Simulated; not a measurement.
# Ni4Eu4Sb4, r2SCAN: a self-consistent calculation at fixed positions

Program: an electronic-structure code (development build), plane waves with its own PAW datasets. The cell is a known structure type with other elements put in, at an estimated volume. It was generated, and needn't be a real material.

## Input

Lengths are in Å, energies in eV and positions fractional. Keys for the starting density, mixing and convergence are left out.

```yaml
crystal:
  lattice:
    - [6.838001, 0.0, 0.0]
    - [0.0, 6.838001, 0.0]
    - [0.0, 0.0, 6.838001]
  atoms:
    - { symbol: Ni, position: [0.41819, 0.41819, 0.41819] }
    - { symbol: Ni, position: [0.08181, 0.58181, 0.91819] }
    - { symbol: Ni, position: [0.91819, 0.08181, 0.58181] }
    - { symbol: Ni, position: [0.58181, 0.91819, 0.08181] }
    - { symbol: Eu, position: [0.13207, 0.13207, 0.13207] }
    - { symbol: Eu, position: [0.36793, 0.86793, 0.63207] }
    - { symbol: Eu, position: [0.63207, 0.36793, 0.86793] }
    - { symbol: Eu, position: [0.86793, 0.63207, 0.36793] }
    - { symbol: Sb, position: [0.83351, 0.83351, 0.83351] }
    - { symbol: Sb, position: [0.66649, 0.16649, 0.33351] }
    - { symbol: Sb, position: [0.33351, 0.66649, 0.16649] }
    - { symbol: Sb, position: [0.16649, 0.33351, 0.66649] }
kpoints:
  mp_grid: { grid: [3, 3, 3], shift: [0.5, 0.5, 0.5] }
magnetization:
  spin_polarized: false
scf:
  occupations: { method: fermi_dirac, width: 0.0777 }
  lower_state_search: standard
hamiltonian:
  pseudopotentials: { kind: paw }
  xc: r2scan
basis:
  ecutwfc: 500
```

## Result

- Free energy: -84475.7924 eV per cell, -7039.6494 eV per atom (its zero depends on the PAW datasets)
- Energy extrapolated to zero smearing: -84475.5520 eV per cell
- Valence electrons: 200
- k-points at the start of the run: 4
- Spin: not polarised

Electrons near each atom are the smooth valence density's integral over a sphere (radii in Å: Ni 1.38, Eu 1.40, Sb 1.40). The spheres may overlap, only waves up to 11 Å⁻¹ are summed, and the values aren't ionic charges.

| Atom | Electrons |
|---|---|
| Ni 1 | 17.65 |
| Ni 2 | 17.65 |
| Ni 3 | 17.65 |
| Ni 4 | 17.65 |
| Eu 5 | 14.59 |
| Eu 6 | 14.59 |
| Eu 7 | 14.59 |
| Eu 8 | 14.59 |
| Sb 9 | 13.27 |
| Sb 10 | 13.27 |
| Sb 11 | 13.27 |
| Sb 12 | 13.27 |

Long-wave Fourier components of the smooth valence density, as the integral over the cell of the density times exp(-iG·r), in electrons:

| h k l | d, Å | Re | Im |
|---|---|---|---|
| 0 1 1 | 4.835 | 0.00 | 22.2 |
| 0 1 -1 | 4.835 | 0.00 | 22.2 |
| 1 0 1 | 4.835 | 0.00 | 22.2 |
| 1 0 -1 | 4.835 | 0.00 | -22.2 |
| 1 1 0 | 4.835 | 0.00 | 22.2 |
| 1 -1 0 | 4.835 | 0.00 | 22.2 |
| 1 1 1 | 3.948 | -20.5 | -2.03 |
| 1 1 -1 | 3.948 | -20.5 | 2.03 |
| 1 -1 1 | 3.948 | -20.5 | 2.03 |
| 1 -1 -1 | 3.948 | -20.5 | -2.03 |
| 0 0 2 | 3.419 | 6.53 | 0.00 |
| 0 2 0 | 3.419 | 6.53 | 0.00 |
| 2 0 0 | 3.419 | 6.53 | 0.00 |
| 0 1 2 | 3.058 | 0.00 | -51.7 |

This state isn't known to be the ground state. Spin polarisation was switched off, and a magnetic state may lie much lower.
